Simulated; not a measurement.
# Cu2As2Na4, PBEsol: a self-consistent calculation at fixed positions

Program: an electronic-structure code (development build), plane waves with its own PAW datasets. The cell is a known structure type with other elements put in, at an estimated volume. It was generated, and needn't be a real material.

## Input

Lengths are in Å, energies in eV and positions fractional. Keys for the starting density, mixing and convergence are left out.

```yaml
crystal:
  lattice:
    - [4.418707, 3.55739, 0.0]
    - [4.418707, -3.55739, 0.0]
    - [0.0, 0.0, -5.40234]
  atoms:
    - { symbol: Cu, position: [0.5, 0.5, 0.0] }
    - { symbol: Cu, position: [0.5, 0.5, 0.5] }
    - { symbol: As, position: [0.2405, 0.7595, 0.75] }
    - { symbol: As, position: [0.7595, 0.2405, 0.25] }
    - { symbol: Na, position: [0.6861, 0.9685, 0.75] }
    - { symbol: Na, position: [0.3139, 0.0315, 0.25] }
    - { symbol: Na, position: [0.9685, 0.6861, 0.25] }
    - { symbol: Na, position: [0.0315, 0.3139, 0.75] }
kpoints:
  mp_grid: { grid: [3, 3, 4], shift: [0.0, 0.0, 0.5] }
magnetization:
  spin_polarized: false
scf:
  occupations: { method: gaussian, width: 0.0463 }
  lower_state_search: "off"
hamiltonian:
  pseudopotentials: { kind: paw }
  xc: pbesol
basis:
  ecutwfc: 420
```

## Result

- Free energy: -28709.7062 eV per cell, -3588.7133 eV per atom (its zero depends on the PAW datasets)
- Energy extrapolated to zero smearing: -28709.7062 eV per cell
- Valence electrons: 104
- k-points at the start of the run: 8
- Spin: not polarised

Electrons near each atom are the smooth valence density's integral over a sphere (radii in Å: Cu 1.40, As 1.40, Na 1.40). The spheres may overlap, only waves up to 11 Å⁻¹ are summed, and the values aren't ionic charges.

| Atom | Electrons |
|---|---|
| Cu 1 | 18.66 |
| Cu 2 | 18.66 |
| As 3 | 14.20 |
| As 4 | 14.20 |
| Na 5 | 8.26 |
| Na 6 | 8.26 |
| Na 7 | 8.26 |
| Na 8 | 8.26 |

Long-wave Fourier components of the smooth valence density, as its integral over the cell times exp(-iG·r), in electrons:

| h k l | d, Å | Re | Im |
|---|---|---|---|
| 0 1 0 | 5.542 | -23.9 | 0.00 |
| 1 0 0 | 5.542 | -23.9 | 0.00 |
| 1 1 0 | 4.419 | 41.0 | 0.00 |
| 0 1 1 | 3.869 | -12.8 | 0.00 |
| 0 1 -1 | 3.869 | 12.8 | 0.00 |
| 1 0 1 | 3.869 | 12.8 | 0.00 |
| 1 0 -1 | 3.869 | -12.8 | 0.00 |
| 1 -1 0 | 3.557 | 3.09 | 0.00 |
| 1 -1 1 | 2.971 | -23.5 | 0.00 |
| 1 -1 -1 | 2.971 | 23.5 | 0.00 |
| 0 2 0 | 2.771 | 12.1 | 0.00 |
| 2 0 0 | 2.771 | 12.1 | 0.00 |
| 1 2 0 | 2.722 | -42.6 | 0.00 |
| 2 1 0 | 2.722 | -42.6 | 0.00 |

This state isn't known to be the ground state.
